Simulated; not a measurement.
# Cl7BI3, PBE: a self-consistent calculation at fixed positions

Program: an electronic-structure code (development build), plane waves with its own PAW datasets. The cell is a crystal's, with a point defect. It was generated, and needn't be a real material.

## Input

Lengths are in Å, energies in eV and positions fractional. Keys for the starting density, mixing and convergence are left out.

```yaml
crystal:
  lattice:
    - [6.783503, -0.004169, 0.021133]
    - [0.992411, 6.871988, 0.041308]
    - [0.953406, 0.119622, 7.487343]
  atoms:
    - { symbol: Cl, position: [0.499954, 0.23777, 0.921988] }
    - { symbol: Cl, position: [0.483016, 0.741876, 0.093305] }
    - { symbol: Cl, position: [0.828283, 0.225784, 0.501319] }
    - { symbol: Cl, position: [0.168634, 0.770185, 0.501301] }
    - { symbol: Cl, position: [0.725243, 0.70661, 0.424724] }
    - { symbol: Cl, position: [0.275753, 0.32334, 0.552741] }
    - { symbol: B, position: [0.02336, 0.490973, 0.494812] }
    - { symbol: I, position: [0.987741, 0.003449, 0.991046] }
    - { symbol: I, position: [0.66492, 0.230554, 0.175793] }
    - { symbol: I, position: [0.335567, 0.764947, 0.838017] }
    - { symbol: Cl, position: [0.095576, 0.475034, 0.190437] }
kpoints:
  mp_grid: { grid: [3, 3, 3], shift: [0.0, 0.5, 0.5] }
magnetization:
  spin_polarized: false
scf:
  occupations: { method: fermi_dirac }
  lower_state_search: "off"
hamiltonian:
  pseudopotentials: { kind: paw }
  xc: pbe
basis:
  ecutwfc: 420
```

## Result

- Free energy: -30250.6215 eV per cell, -2750.0565 eV per atom (its zero depends on the PAW datasets)
- Energy extrapolated to zero smearing: -30250.4976 eV per cell
- Valence electrons: 103
- k-points at the start of the run: 14
- Spin: not polarised

Electrons near each atom are the smooth valence density's integral over a sphere (radii in Å: Cl 1.28, B 1.15, I 1.40). The spheres may overlap, only waves up to 11 Å⁻¹ are summed, and the values aren't ionic charges.

| Atom | Electrons |
|---|---|
| Cl 1 | 6.18 |
| Cl 2 | 6.21 |
| Cl 3 | 6.07 |
| Cl 4 | 6.08 |
| Cl 5 | 6.03 |
| Cl 6 | 6.15 |
| B 7 | 2.11 |
| I 8 | 15.01 |
| I 9 | 14.97 |
| I 10 | 15.01 |
| Cl 11 | 6.09 |

Long-wave Fourier components of the smooth valence density, as its integral over the cell times exp(-iG·r), in electrons:

| h k l | d, Å | Re | Im |
|---|---|---|---|
| 0 0 1 | 7.484 | 16.6 | -7.01 |
| 0 1 0 | 6.871 | 7.30 | -0.90 |
| 1 0 0 | 6.662 | -0.97 | -3.21 |
| 1 0 1 | 5.317 | 15.1 | -3.82 |
| 1 1 0 | 5.153 | 29.9 | 4.83 |
| 0 1 1 | 5.117 | 2.61 | 6.02 |
| 0 1 -1 | 5.008 | 32.0 | -5.64 |
| 1 0 -1 | 4.693 | -26.7 | 1.76 |
| 1 1 1 | 4.487 | 30.4 | 5.24 |
| 1 -1 0 | 4.483 | -14.8 | 6.56 |
| 1 1 -1 | 4.036 | 12.7 | -4.74 |
| 1 -1 1 | 3.970 | -1.68 | 5.27 |
| 0 0 2 | 3.742 | 17.0 | -0.26 |
| 1 -1 -1 | 3.732 | 2.12 | -2.19 |

This state isn't known to be the ground state.
